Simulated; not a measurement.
# Ca2Cu2F8, PBE: a self-consistent calculation at fixed positions

Program: an electronic-structure code (development build), plane waves with its own PAW datasets. The cell is strained, with displaced atoms. It was generated, and needn't be a real material.

## Input

Lengths are in Å, energies in eV and positions fractional. Keys for the starting density, mixing and convergence are left out.

```yaml
crystal:
  lattice:
    - [-0.102781, 5.494829, 0.013497]
    - [5.415783, -0.102781, 0.003953]
    - [2.652707, 2.683072, -4.981848]
  atoms:
    - { symbol: Ca, position: [0.219335, 0.235452, 0.529892] }
    - { symbol: Ca, position: [0.773994, 0.774044, 0.497803] }
    - { symbol: Cu, position: [0.486648, 0.994555, 0.986804] }
    - { symbol: Cu, position: [0.990575, 0.484905, 0.019265] }
    - { symbol: F, position: [0.794955, 0.251137, 0.815494] }
    - { symbol: F, position: [0.266323, 0.418203, 0.790407] }
    - { symbol: F, position: [0.448493, 0.982197, 0.714601] }
    - { symbol: F, position: [0.960904, 0.804729, 0.721531] }
    - { symbol: F, position: [0.661498, 0.518147, 0.284191] }
    - { symbol: F, position: [0.196853, 0.692004, 0.256303] }
    - { symbol: F, position: [0.040919, 0.198233, 0.286258] }
    - { symbol: F, position: [0.543135, 0.037872, 0.262833] }
kpoints:
  mp_grid: { grid: [4, 4, 4], shift: [0.5, 0.0, 0.5] }
magnetization:
  spin_polarized: false
scf:
  occupations: { method: fermi_dirac }
  lower_state_search: "off"
hamiltonian:
  pseudopotentials: { kind: paw }
  xc: pbe
basis:
  ecutwfc: 420
```

## Result

- Free energy: -23359.5353 eV per cell, -1946.6279 eV per atom (its zero depends on the PAW datasets)
- Energy extrapolated to zero smearing: -23359.4173 eV per cell
- Valence electrons: 114
- k-points at the start of the run: 32
- Spin: not polarised

Electrons near each atom are the smooth valence density's integral over a sphere (radii in Å: Ca 1.40, Cu 1.40, F 0.96). The spheres may overlap, only waves up to 11 Å⁻¹ are summed, and the values aren't ionic charges.

| Atom | Electrons |
|---|---|
| Ca 1 | 8.70 |
| Ca 2 | 8.57 |
| Cu 3 | 19.65 |
| Cu 4 | 19.14 |
| F 5 | 6.78 |
| F 6 | 6.76 |
| F 7 | 6.75 |
| F 8 | 6.76 |
| F 9 | 6.71 |
| F 10 | 6.75 |
| F 11 | 6.76 |
| F 12 | 6.70 |

Long-wave Fourier components of the smooth valence density, as its integral over the cell times exp(-iG·r), in electrons:

| h k l | d, Å | Re | Im |
|---|---|---|---|
| 0 0 1 | 4.990 | 16.3 | -0.05 |
| 1 0 0 | 4.822 | 2.59 | -1.61 |
| 1 0 1 | 4.801 | 0.10 | -0.75 |
| 0 1 0 | 4.761 | 4.41 | -4.78 |
| 0 1 1 | 4.755 | -1.63 | 2.16 |
| 1 -1 0 | 3.930 | -28.2 | 1.45 |
| 1 1 1 | 3.784 | -27.4 | -6.64 |
| 1 -1 -1 | 3.091 | -42.4 | -0.33 |
| 1 -1 1 | 3.084 | -41.3 | 4.17 |
| 1 1 0 | 3.022 | -38.8 | -1.43 |
| 1 1 2 | 3.009 | -35.5 | 1.63 |
| 1 0 -1 | 2.852 | -3.03 | 0.36 |
| 1 0 2 | 2.839 | -2.24 | -2.26 |
| 0 1 -1 | 2.837 | -5.69 | -9.42 |

This state isn't known to be the ground state.
